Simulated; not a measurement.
# F6KRb2BiO, PBEsol: a self-consistent calculation at fixed positions

Program: an electronic-structure code (development build), plane waves with its own PAW datasets. The cell is a crystal's, with a point defect. It was generated, and needn't be a real material.

## Input

Lengths are in Å, energies in eV and positions fractional. Keys for the starting density, mixing and convergence are left out.

```yaml
crystal:
  lattice:
    - [0.001922, 4.539206, 4.71888]
    - [4.65046, -0.109681, 4.830484]
    - [4.656526, 4.656875, -0.115747]
  atoms:
    - { symbol: F, position: [0.77772, 0.228114, 0.261813] }
    - { symbol: F, position: [0.215447, 0.76099, 0.249472] }
    - { symbol: F, position: [0.24188, 0.775596, 0.738305] }
    - { symbol: F, position: [0.733706, 0.259144, 0.762667] }
    - { symbol: F, position: [0.224204, 0.241343, 0.772596] }
    - { symbol: F, position: [0.768376, 0.759686, 0.211124] }
    - { symbol: K, position: [0.481903, 0.505121, 0.506177] }
    - { symbol: Rb, position: [0.256732, 0.242246, 0.229959] }
    - { symbol: Rb, position: [0.717681, 0.753909, 0.742479] }
    - { symbol: Bi, position: [0.99137, 0.969615, 0.027843] }
    - { symbol: O, position: [0.987636, 0.005277, 0.310607] }
kpoints:
  mp_grid: { grid: [4, 3, 3], shift: [0.0, 0.0, 0.5] }
magnetization:
  spin_polarized: false
scf:
  occupations: { method: fermi_dirac }
  lower_state_search: "off"
hamiltonian:
  pseudopotentials: { kind: paw }
  xc: pbesol
total_charge: 1
basis:
  ecutwfc: 420
```

## Result

- Free energy: -25560.1314 eV per cell, -2323.6483 eV per atom (its zero depends on the PAW datasets)
- Energy extrapolated to zero smearing: -25560.0624 eV per cell
- Valence electrons: 89
- k-points at the start of the run: 19
- Spin: not polarised

Electrons near each atom are the smooth valence density's integral over a sphere (radii in Å: F 0.96, K 1.40, Rb 1.40, Bi 1.40, O 0.95). The spheres may overlap, only waves up to 11 Å⁻¹ are summed, and the values aren't ionic charges.

| Atom | Electrons |
|---|---|
| F 1 | 6.78 |
| F 2 | 6.77 |
| F 3 | 6.62 |
| F 4 | 6.59 |
| F 5 | 6.59 |
| F 6 | 6.66 |
| K 7 | 7.95 |
| Rb 8 | 7.43 |
| Rb 9 | 7.42 |
| Bi 10 | 12.89 |
| O 11 | 5.75 |

Long-wave Fourier components of the smooth valence density, as its integral over the cell times exp(-iG·r), in electrons:

| h k l | d, Å | Re | Im |
|---|---|---|---|
| 0 0 1 | 5.529 | 4.85 | -6.28 |
| 0 1 0 | 5.519 | 13.0 | 2.17 |
| 1 1 1 | 5.354 | 3.90 | -4.20 |
| 1 0 0 | 5.351 | 12.2 | 0.06 |
| 1 1 0 | 4.828 | 23.1 | 2.29 |
| 0 1 1 | 4.652 | 16.0 | -6.86 |
| 1 0 1 | 4.649 | 16.3 | -9.15 |
| 0 1 -1 | 3.432 | 10.3 | 7.50 |
| 1 0 -1 | 3.352 | 10.2 | 10.1 |
| 1 2 1 | 3.349 | 10.2 | -0.04 |
| 1 1 2 | 3.291 | 8.05 | 6.61 |
| 1 -1 0 | 3.286 | 17.0 | -0.94 |
| 2 1 1 | 3.272 | 10.2 | -5.12 |
| 1 1 -1 | 2.932 | -6.14 | 6.37 |

This state isn't known to be the ground state.
